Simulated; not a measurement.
# GaVCo2, r2SCAN with spin-orbit coupling: a self-consistent calculation at fixed positions

Program: an electronic-structure code (development build), plane waves with its own PAW datasets. The cell is a known structure type with other elements put in, at an estimated volume. It was generated, and needn't be a real material.

## Input

Lengths are in Å, energies in eV and positions fractional. Keys for the starting density, mixing and convergence are left out.

```yaml
crystal:
  lattice:
    - [0.0, 2.871039, 2.871039]
    - [2.871039, 0.0, 2.871039]
    - [2.871039, 2.871039, 0.0]
  atoms:
    - { symbol: Ga, position: [0.0, 0.0, 0.0] }
    - { symbol: V, position: [0.5, 0.5, 0.5] }
    - { symbol: Co, position: [0.25, 0.25, 0.25] }
    - { symbol: Co, position: [0.75, 0.75, 0.75] }
kpoints:
  mp_grid: { grid: [5, 5, 5], shift: [0.0, 0.0, 0.0] }
magnetization:
  noncollinear: true
  spin_orbit: true
scf:
  occupations: { method: fermi_dirac }
hamiltonian:
  pseudopotentials: { kind: paw_fr }
  xc: r2scan
basis:
  ecutwfc: 500
```

## Result

- Free energy: -16965.0140 eV per cell, -4241.2535 eV per atom (its zero depends on the PAW datasets)
- Energy extrapolated to zero smearing: -16964.9107 eV per cell
- Valence electrons: 60
- k-points at the start of the run: 10
- Spin: spinor wavefunctions, with every site's spin moment under 0.01 μB

Electrons near each atom are the smooth valence density's integral over a sphere (radii in Å: Ga 1.40, V 1.40, Co 1.39). The spheres may overlap, only waves up to 11 Å⁻¹ are summed, and the values aren't ionic charges.

| Atom | Electrons |
|---|---|
| Ga 1 | 12.54 |
| V 2 | 12.34 |
| Co 3 | 16.98 |
| Co 4 | 16.98 |

Long-wave Fourier components of the smooth valence density, as its integral over the cell times exp(-iG·r), in electrons:

| h k l | d, Å | Re | Im |
|---|---|---|---|
| 0 0 1 | 3.315 | 0.69 | 0.00 |
| 0 1 0 | 3.315 | 0.69 | 0.00 |
| 1 0 0 | 3.315 | 0.69 | 0.00 |
| 1 1 1 | 3.315 | 0.69 | 0.00 |
| 0 1 1 | 2.871 | -7.80 | 0.00 |
| 1 0 1 | 2.871 | -7.80 | 0.00 |
| 1 1 0 | 2.871 | -7.80 | 0.00 |
| 0 1 -1 | 2.030 | 32.1 | 0.00 |
| 1 0 -1 | 2.030 | 32.1 | 0.00 |
| 1 -1 0 | 2.030 | 32.1 | 0.00 |
| 1 2 1 | 2.030 | 32.1 | 0.00 |
| 2 1 1 | 2.030 | 32.1 | 0.00 |
| 1 1 2 | 2.030 | 32.1 | 0.00 |
| 0 2 1 | 1.731 | 1.49 | 0.00 |

A later search on this cell and these settings reached a state 153 meV per atom lower, so the state above isn't the ground state.
